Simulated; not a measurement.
# Zn4, a composed functional: a self-consistent calculation at fixed positions

Program: an electronic-structure code (development build), plane waves with its own PAW datasets. The cell is a known structure type with other elements put in, then strained and with its atoms displaced. It was generated, and needn't be a real material.

## Input

Lengths are in Å, energies in eV and positions fractional. Keys for the starting density, mixing and convergence are left out.

```yaml
crystal:
  lattice:
    - [3.682024, -0.066329, -0.017103]
    - [-0.066329, 3.975205, 0.032407]
    - [-0.017103, 0.032407, 3.906006]
  atoms:
    - { symbol: Zn, position: [0.978594, 0.95638, 0.992046] }
    - { symbol: Zn, position: [0.971117, 0.521955, 0.462509] }
    - { symbol: Zn, position: [0.480741, 0.987271, 0.504037] }
    - { symbol: Zn, position: [0.513988, 0.525483, 0.993531] }
kpoints:
  mp_grid: { grid: [5, 5, 5], shift: [0.5, 0.5, 0.5] }
magnetization:
  spin_polarized: false
scf:
  occupations: { method: gaussian, width: 0.0341 }
  lower_state_search: "off"
hamiltonian:
  pseudopotentials: { kind: paw }
  xc: { exchange: r2scan, correlation: pbesol }
basis:
  ecutwfc: 500
```

## Result

- Free energy: -13321.8286 eV per cell, -3330.4571 eV per atom (its zero depends on the PAW datasets)
- Energy extrapolated to zero smearing: -13321.8278 eV per cell
- Valence electrons: 48
- k-points at the start of the run: 63
- Spin: not polarised

Electrons near each atom are the smooth valence density's integral over a sphere (radii in Å: Zn 1.40). The spheres may overlap, only waves up to 11 Å⁻¹ are summed, and the values aren't ionic charges.

| Atom | Electrons |
|---|---|
| Zn 1 | 11.47 |
| Zn 2 | 11.45 |
| Zn 3 | 11.41 |
| Zn 4 | 11.45 |

Long-wave Fourier components of the smooth valence density, as its integral over the cell times exp(-iG·r), in electrons:

| h k l | d, Å | Re | Im |
|---|---|---|---|
| 0 1 0 | 3.973 | -0.18 | 6.26 |
| 0 0 1 | 3.905 | 0.25 | -1.13 |
| 1 0 0 | 3.680 | -0.13 | 2.65 |
| 0 1 1 | 2.808 | -0.40 | 3.93 |
| 0 1 -1 | 2.763 | -0.56 | -0.39 |
| 1 -1 0 | 2.748 | 0.32 | -3.41 |
| 1 0 -1 | 2.690 | -0.04 | 3.29 |
| 1 0 1 | 2.667 | 0.52 | -0.62 |
| 1 1 0 | 2.655 | -0.74 | -0.73 |
| 1 -1 -1 | 2.266 | 28.0 | -0.05 |
| 1 -1 1 | 2.229 | 26.6 | 3.92 |
| 1 1 1 | 2.200 | 26.2 | 4.71 |
| 1 1 -1 | 2.191 | 26.3 | 0.68 |
| 0 2 0 | 1.986 | 23.7 | 0.59 |

This state isn't known to be the ground state.
